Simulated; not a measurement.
# Cs4Si2P4, PBE: a self-consistent calculation at fixed positions

Program: an electronic-structure code (development build), plane waves with its own PAW datasets. The cell is strained, with displaced atoms. It was generated, and needn't be a real material.

## Input

Lengths are in Å, energies in eV and positions fractional. Keys for the starting density, mixing and convergence are left out.

```yaml
crystal:
  lattice:
    - [-0.041832, 0.016361, 6.233159]
    - [7.079542, -3.743486, 3.059038]
    - [7.136853, 3.77279, -3.154416]
  atoms:
    - { symbol: Cs, position: [0.314172, 0.002456, 0.665294] }
    - { symbol: Cs, position: [0.658878, 0.982868, 0.311924] }
    - { symbol: Cs, position: [0.161628, 0.675635, 0.017816] }
    - { symbol: Cs, position: [0.838363, 0.299326, 0.955467] }
    - { symbol: Si, position: [0.269066, 0.490658, 0.500103] }
    - { symbol: Si, position: [0.730606, 0.504395, 0.475289] }
    - { symbol: P, position: [0.340217, 0.737433, 0.431331] }
    - { symbol: P, position: [0.638654, 0.274281, 0.568274] }
    - { symbol: P, position: [0.118328, 0.425277, 0.749195] }
    - { symbol: P, position: [0.852524, 0.560623, 0.258004] }
kpoints:
  mp_grid: { grid: [4, 3, 3], shift: [0.5, 0.0, 0.0] }
magnetization:
  spin_polarized: false
scf:
  occupations: { method: fermi_dirac }
  lower_state_search: "off"
hamiltonian:
  pseudopotentials: { kind: paw }
  xc: pbe
basis:
  ecutwfc: 420
```

## Result

- Free energy: -26981.4890 eV per cell, -2698.1489 eV per atom (its zero depends on the PAW datasets)
- Energy extrapolated to zero smearing: -26981.4886 eV per cell
- Valence electrons: 64
- k-points at the start of the run: 18
- Spin: not polarised

Electrons near each atom are the smooth valence density's integral over a sphere (radii in Å: Cs 1.40, Si 1.40, P 1.39). The spheres may overlap, only waves up to 11 Å⁻¹ are summed, and the values aren't ionic charges.

| Atom | Electrons |
|---|---|
| Cs 1 | 6.69 |
| Cs 2 | 6.69 |
| Cs 3 | 6.70 |
| Cs 4 | 6.72 |
| Si 5 | 3.72 |
| Si 6 | 3.73 |
| P 7 | 4.63 |
| P 8 | 4.85 |
| P 9 | 4.43 |
| P 10 | 4.58 |

Long-wave Fourier components of the smooth valence density, as its integral over the cell times exp(-iG·r), in electrons:

| h k l | d, Å | Re | Im |
|---|---|---|---|
| 0 1 1 | 7.108 | 6.45 | -0.68 |
| 0 0 1 | 6.667 | -6.59 | 0.24 |
| 0 1 0 | 6.644 | -6.27 | -0.20 |
| 1 0 -1 | 5.737 | 2.42 | -1.06 |
| 1 1 0 | 5.680 | 0.93 | -1.07 |
| 1 0 0 | 4.814 | 0.68 | -0.30 |
| 1 1 -1 | 4.790 | -2.43 | -0.02 |
| 0 1 2 | 4.018 | -9.14 | -1.65 |
| 0 2 1 | 4.003 | -14.0 | -3.41 |
| 1 -1 -1 | 4.000 | -6.84 | 2.27 |
| 1 0 -2 | 3.996 | 7.01 | -2.67 |
| 1 1 1 | 3.972 | 6.98 | 2.37 |
| 1 2 0 | 3.948 | -6.07 | -1.29 |
| 1 -1 -2 | 3.797 | 2.87 | 1.08 |

This state isn't known to be the ground state.
